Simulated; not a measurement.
# Ni2O6La2, r2SCAN +U: a self-consistent calculation at fixed positions

Program: an electronic-structure code (development build), plane waves with its own PAW datasets. The cell is a known structure type with other elements put in, at an estimated volume. It was generated, and needn't be a real material.

## Input

Lengths are in Å, energies in eV and positions fractional. Keys for the starting density, mixing and convergence are left out.

```yaml
crystal:
  lattice:
    - [0.0, 3.97469924, 3.97469924]
    - [3.97469924, 0.0, 3.97469924]
    - [3.97469924, 3.97469924, 0.0]
  atoms:
    - { symbol: Ni, position: [0.0, 0.0, 0.0], spin: 3.0 }
    - { symbol: Ni, position: [0.5, 0.5, 0.5], spin: 3.0 }
    - { symbol: O, position: [0.75, 0.25, 0.25] }
    - { symbol: O, position: [0.25, 0.75, 0.75] }
    - { symbol: O, position: [0.25, 0.75, 0.25] }
    - { symbol: O, position: [0.75, 0.25, 0.75] }
    - { symbol: O, position: [0.25, 0.25, 0.75] }
    - { symbol: O, position: [0.75, 0.75, 0.25] }
    - { symbol: La, position: [0.25, 0.25, 0.25] }
    - { symbol: La, position: [0.75, 0.75, 0.75] }
kpoints:
  mp_grid: { grid: [4, 4, 4], shift: [0.0, 0.0, 0.0] }
magnetization:
  spin_polarized: true
scf:
  occupations: { method: gaussian, width: 0.0933 }
hamiltonian:
  pseudopotentials: { kind: paw }
  xc: r2scan
  hubbard:
    projectors: all-electron-ortho-atomic
    sites: [{ species: Ni, l: d, u_eff: 3.41 }]
basis:
  ecutwfc: 500
```

## Result

- Free energy: -27637.4556 eV per cell, -2763.7456 eV per atom (its zero depends on the PAW datasets)
- Energy extrapolated to zero smearing: -27637.4489 eV per cell
- Valence electrons: 94
- k-points at the start of the run: 8
- Spin: collinear
- Total spin moment of the cell: about 2.0 μB

Electrons near each atom are the smooth valence density's integral over a sphere (radii in Å: Ni 1.38, O 0.95, La 1.40). The spheres may overlap, only waves up to 11 Å⁻¹ are summed, and the values aren't ionic charges. The spin moments are the program's own, from other spheres that don't overlap.

| Atom | Electrons | Spin moment, μB |
|---|---|---|
| Ni 1 | 18.00 | 1.36 |
| Ni 2 | 18.00 | 1.36 |
| O 3 | 5.66 | -0.14 |
| O 4 | 5.66 | -0.14 |
| O 5 | 5.66 | -0.14 |
| O 6 | 5.66 | -0.14 |
| O 7 | 5.66 | -0.14 |
| O 8 | 5.66 | -0.14 |
| La 9 | 7.97 | 0.01 |
| La 10 | 7.97 | 0.01 |

Long-wave Fourier components of the smooth valence density, as its integral over the cell times exp(-iG·r), in electrons:

| h k l | d, Å | Re | Im |
|---|---|---|---|
| 0 1 1 | 3.975 | 28.6 | 0.00 |
| 1 0 1 | 3.975 | 28.6 | 0.00 |
| 1 1 0 | 3.975 | 28.6 | 0.00 |
| 0 1 -1 | 2.811 | 24.3 | 0.00 |
| 1 0 -1 | 2.811 | 24.3 | 0.00 |
| 1 1 2 | 2.811 | 24.3 | 0.00 |
| 1 2 1 | 2.811 | 24.3 | 0.00 |
| 1 -1 0 | 2.811 | 24.3 | 0.00 |
| 2 1 1 | 2.811 | 24.3 | 0.00 |
| 0 0 2 | 2.295 | -2.91 | 0.00 |
| 0 2 0 | 2.295 | -2.91 | 0.00 |
| 2 0 0 | 2.295 | -2.91 | 0.00 |
| 2 2 2 | 2.295 | -2.91 | 0.00 |
| 0 2 2 | 1.987 | 41.3 | 0.00 |

This state isn't known to be the ground state.
